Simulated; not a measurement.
# Yb2Ir2O2P2CuBi2ClF4, r2SCAN: a self-consistent calculation at fixed positions

Program: an electronic-structure code (development build), plane waves with its own PAW datasets. The cell is a stack of two films. It was generated, and needn't be a real material.

## Input

Lengths are in Å, energies in eV and positions fractional. Keys for the starting density, mixing and convergence are left out.

```yaml
crystal:
  lattice:
    - [8.991199, -0.003663, -0.034539]
    - [-0.001612, 3.903539, 0.028726]
    - [-0.031706, 0.059913, 8.273675]
  atoms:
    - { symbol: Yb, position: [0.805767, 0.421374, 0.100184] }
    - { symbol: Yb, position: [0.153554, 0.913776, 0.174821] }
    - { symbol: Ir, position: [0.441712, 0.412186, 0.041197] }
    - { symbol: Ir, position: [0.551474, 0.911425, 0.250191] }
    - { symbol: O, position: [0.053274, 0.406864, 0.246613] }
    - { symbol: O, position: [0.945693, 0.934274, 0.037386] }
    - { symbol: P, position: [0.424712, 0.421325, 0.313248] }
    - { symbol: P, position: [0.760472, 0.92092, 0.407869] }
    - { symbol: Cu, position: [0.291263, 0.368782, 0.83272] }
    - { symbol: Bi, position: [0.005241, 0.846438, 0.586168] }
    - { symbol: Bi, position: [0.554632, 0.854606, 0.611041] }
    - { symbol: Cl, position: [0.773763, 0.337071, 0.836212] }
    - { symbol: F, position: [0.104618, 0.850972, 0.844383] }
    - { symbol: F, position: [0.113732, 0.366986, 0.618633] }
    - { symbol: F, position: [0.446364, 0.829118, 0.825022] }
    - { symbol: F, position: [0.436504, 0.351264, 0.604937] }
kpoints:
  mp_grid: { grid: [2, 5, 2], shift: [0.0, 0.5, 0.5] }
magnetization:
  spin_polarized: false
scf:
  occupations: { method: fermi_dirac }
  lower_state_search: standard
hamiltonian:
  pseudopotentials: { kind: paw }
  xc: r2scan
basis:
  ecutwfc: 500
```

## Result

- Free energy: -89940.2691 eV per cell, -5621.2668 eV per atom (its zero depends on the PAW datasets)
- Energy extrapolated to zero smearing: -89940.0303 eV per cell
- Valence electrons: 188
- k-points at the start of the run: 10
- Spin: not polarised

Electrons near each atom are the smooth valence density's integral over a sphere (radii in Å: Yb 1.40, Ir 1.40, O 0.95, P 1.39, Cu 1.40, Bi 1.40, Cl 1.28, F 0.96). The spheres may overlap, only waves up to 11 Å⁻¹ are summed, and the values aren't ionic charges.

| Atom | Electrons |
|---|---|
| Yb 1 | 22.13 |
| Yb 2 | 22.05 |
| Ir 3 | 16.08 |
| Ir 4 | 16.22 |
| O 5 | 5.60 |
| O 6 | 5.60 |
| P 7 | 4.98 |
| P 8 | 4.73 |
| Cu 9 | 18.46 |
| Bi 10 | 12.63 |
| Bi 11 | 12.87 |
| Cl 12 | 6.37 |
| F 13 | 6.66 |
| F 14 | 6.75 |
| F 15 | 6.76 |
| F 16 | 6.76 |

Long-wave Fourier components of the smooth valence density, as its integral over the cell times exp(-iG·r), in electrons:

| h k l | d, Å | Re | Im |
|---|---|---|---|
| 1 0 0 | 8.991 | -6.83 | -16.1 |
| 0 0 1 | 8.273 | 31.2 | -9.45 |
| 1 0 -1 | 6.111 | -13.2 | 2.97 |
| 1 0 1 | 6.065 | 18.1 | -11.0 |
| 2 0 0 | 4.495 | 16.9 | -3.45 |
| 0 0 2 | 4.136 | -16.2 | -39.6 |
| 2 0 -1 | 3.963 | -9.72 | 21.6 |
| 2 0 1 | 3.937 | -39.3 | 20.9 |
| 0 1 0 | 3.903 | -2.95 | 0.95 |
| 1 0 -2 | 3.769 | -8.46 | 34.0 |
| 1 0 2 | 3.747 | 15.8 | 5.00 |
| 1 -1 0 | 3.581 | 9.83 | -9.66 |
| 1 1 0 | 3.579 | 6.64 | 1.48 |
| 0 1 1 | 3.550 | -11.3 | -26.7 |

This state isn't known to be the ground state.
